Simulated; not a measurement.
# Ca4C6Li2H2, PBE: a self-consistent calculation at fixed positions

Program: an electronic-structure code (development build), plane waves with its own PAW datasets. The cell matches entry 4103659 of the Crystallography Open Database, at 1.021 times its volume per atom.

## Input

Lengths are in Å, energies in eV and positions fractional. Keys for the starting density, mixing and convergence are left out.

```yaml
crystal:
  lattice:
    - [6.870575, 0.0, 0.0]
    - [0.0, 6.870575, 0.0]
    - [0.0, 0.0, 3.777628]
  atoms:
    - { symbol: Ca, position: [0.18142, 0.68142, 0.5] }
    - { symbol: Ca, position: [0.31858, 0.18142, 0.5] }
    - { symbol: Ca, position: [0.81858, 0.31858, 0.5] }
    - { symbol: Ca, position: [0.68142, 0.81858, 0.5] }
    - { symbol: C, position: [0.63735, 0.13735, 0.0] }
    - { symbol: C, position: [0.86265, 0.63735, 0.0] }
    - { symbol: C, position: [0.36265, 0.86265, 0.0] }
    - { symbol: C, position: [0.13735, 0.36265, 0.0] }
    - { symbol: C, position: [0.0, 0.5, 0.0] }
    - { symbol: C, position: [0.5, 0.0, 0.0] }
    - { symbol: Li, position: [0.0, 0.0, 0.0] }
    - { symbol: Li, position: [0.5, 0.5, 0.0] }
    - { symbol: H, position: [0.0, 0.0, 0.5] }
    - { symbol: H, position: [0.5, 0.5, 0.5] }
kpoints:
  mp_grid: { grid: [3, 3, 5], shift: [0.5, 0.5, 0.0] }
magnetization:
  spin_polarized: false
scf:
  occupations: { method: cold, width: 0.0237 }
  lower_state_search: "off"
hamiltonian:
  pseudopotentials: { kind: paw }
  xc: pbe
basis:
  ecutwfc: 420
```

## Result

- Free energy: -9217.8311 eV per cell, -658.4165 eV per atom (its zero depends on the PAW datasets)
- Energy extrapolated to zero smearing: -9217.8311 eV per cell
- Valence electrons: 72
- k-points at the start of the run: 9
- Spin: not polarised

Electrons near each atom are the smooth valence density's integral over a sphere (radii in Å: Ca 1.40, C 1.06, Li 1.40, H 0.66). The spheres may overlap, only waves up to 11 Å⁻¹ are summed, and the values aren't ionic charges.

| Atom | Electrons |
|---|---|
| Ca 1 | 8.54 |
| Ca 2 | 8.54 |
| Ca 3 | 8.54 |
| Ca 4 | 8.54 |
| C 5 | 4.12 |
| C 6 | 4.12 |
| C 7 | 4.12 |
| C 8 | 4.12 |
| C 9 | 4.69 |
| C 10 | 4.69 |
| Li 11 | 2.78 |
| Li 12 | 2.78 |
| H 13 | 0.66 |
| H 14 | 0.66 |

Long-wave Fourier components of the smooth valence density, as its integral over the cell times exp(-iG·r), in electrons:

| h k l | d, Å | Re | Im |
|---|---|---|---|
| 1 1 0 | 4.858 | -10.8 | 0.00 |
| 1 -1 0 | 4.858 | -10.8 | 0.00 |
| 0 0 1 | 3.778 | -6.53 | 0.00 |
| 0 2 0 | 3.435 | -7.40 | 0.00 |
| 2 0 0 | 3.435 | -7.40 | 0.00 |
| 1 2 0 | 3.073 | -8.23 | 0.00 |
| 1 -2 0 | 3.073 | 8.23 | 0.00 |
| 2 1 0 | 3.073 | 8.23 | 0.00 |
| 2 -1 0 | 3.073 | -8.23 | 0.00 |
| 1 1 1 | 2.982 | -2.49 | 0.00 |
| 1 1 -1 | 2.982 | -2.49 | 0.00 |
| 1 -1 1 | 2.982 | -2.49 | 0.00 |
| 1 -1 -1 | 2.982 | -2.49 | 0.00 |
| 0 2 1 | 2.542 | 17.1 | 0.00 |

This state isn't known to be the ground state.
